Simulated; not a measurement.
# P6K2Be2, a composed functional: a self-consistent calculation at fixed positions

Program: an electronic-structure code (development build), plane waves with its own PAW datasets. The cell is a known structure type with other elements put in, at an estimated volume. It was generated, and needn't be a real material.

## Input

Lengths are in Å, energies in eV and positions fractional. Keys for the starting density, mixing and convergence are left out.

```yaml
crystal:
  lattice:
    - [5.798987, 0.0, 0.0]
    - [0.0, 6.753557, 0.0]
    - [-2.753759, 0.0, 8.490329]
  atoms:
    - { symbol: P, position: [0.907, 0.25, 0.6392] }
    - { symbol: P, position: [0.093, 0.75, 0.3608] }
    - { symbol: K, position: [0.1822, 0.75, 0.769] }
    - { symbol: K, position: [0.8178, 0.25, 0.231] }
    - { symbol: P, position: [0.6969, 0.4513, 0.8276] }
    - { symbol: P, position: [0.3031, 0.9513, 0.1724] }
    - { symbol: P, position: [0.3031, 0.5487, 0.1724] }
    - { symbol: P, position: [0.6969, 0.0487, 0.8276] }
    - { symbol: Be, position: [0.761, 0.25, 0.7614] }
    - { symbol: Be, position: [0.239, 0.75, 0.2386] }
kpoints:
  mp_grid: { grid: [2, 2, 1], shift: [0, 0, 0] }
magnetization:
  spin_polarized: false
scf:
  occupations: { method: fermi_dirac }
hamiltonian:
  pseudopotentials: { kind: paw }
  xc: { preset: r2scan0, exx: 0.387 }
basis:
  ecutwfc: 500
```

## Result

The hybrid ran on the mesh above. Its free energy and density were then corrected to a 3×3×2 mesh, by adding the change that an r2SCAN run showed between the two meshes.

- Free energy: -7799.9979 eV per cell, -779.9998 eV per atom (its zero depends on the PAW datasets)
- Valence electrons: 52
- k-points at the start of the run: 4
- Spin: not polarised

Electrons near each atom are the smooth valence density's integral over a sphere (radii in Å: P 1.39, K 1.40, Be 1.31). The spheres may overlap, only waves up to 11 Å⁻¹ are summed, and the values aren't ionic charges.

| Atom | Electrons |
|---|---|
| P 1 | 4.43 |
| P 2 | 4.43 |
| K 3 | 7.80 |
| K 4 | 7.80 |
| P 5 | 4.41 |
| P 6 | 4.41 |
| P 7 | 4.41 |
| P 8 | 4.41 |
| Be 9 | 4.68 |
| Be 10 | 4.68 |

Long-wave Fourier components of the smooth valence density, as its integral over the cell times exp(-iG·r), in electrons:

| h k l | d, Å | Re | Im |
|---|---|---|---|
| 0 0 1 | 8.490 | 4.77 | 0.00 |
| 1 0 0 | 5.516 | 7.44 | 0.00 |
| 1 0 -1 | 5.458 | 0.19 | 0.00 |
| 0 1 1 | 5.285 | -1.65 | 0.00 |
| 0 1 -1 | 5.285 | 1.65 | 0.00 |
| 1 1 0 | 4.272 | 20.7 | 0.00 |
| 1 -1 0 | 4.272 | -20.7 | 0.00 |
| 1 1 -1 | 4.245 | 3.12 | 0.00 |
| 1 -1 -1 | 4.245 | -3.12 | 0.00 |
| 0 0 2 | 4.245 | -22.5 | 0.00 |
| 1 0 1 | 4.085 | -6.31 | 0.00 |
| 1 0 -2 | 4.016 | -0.13 | 0.00 |
| 0 1 2 | 3.594 | -4.92 | 0.00 |
| 0 1 -2 | 3.594 | 4.92 | 0.00 |

This state isn't known to be the ground state.
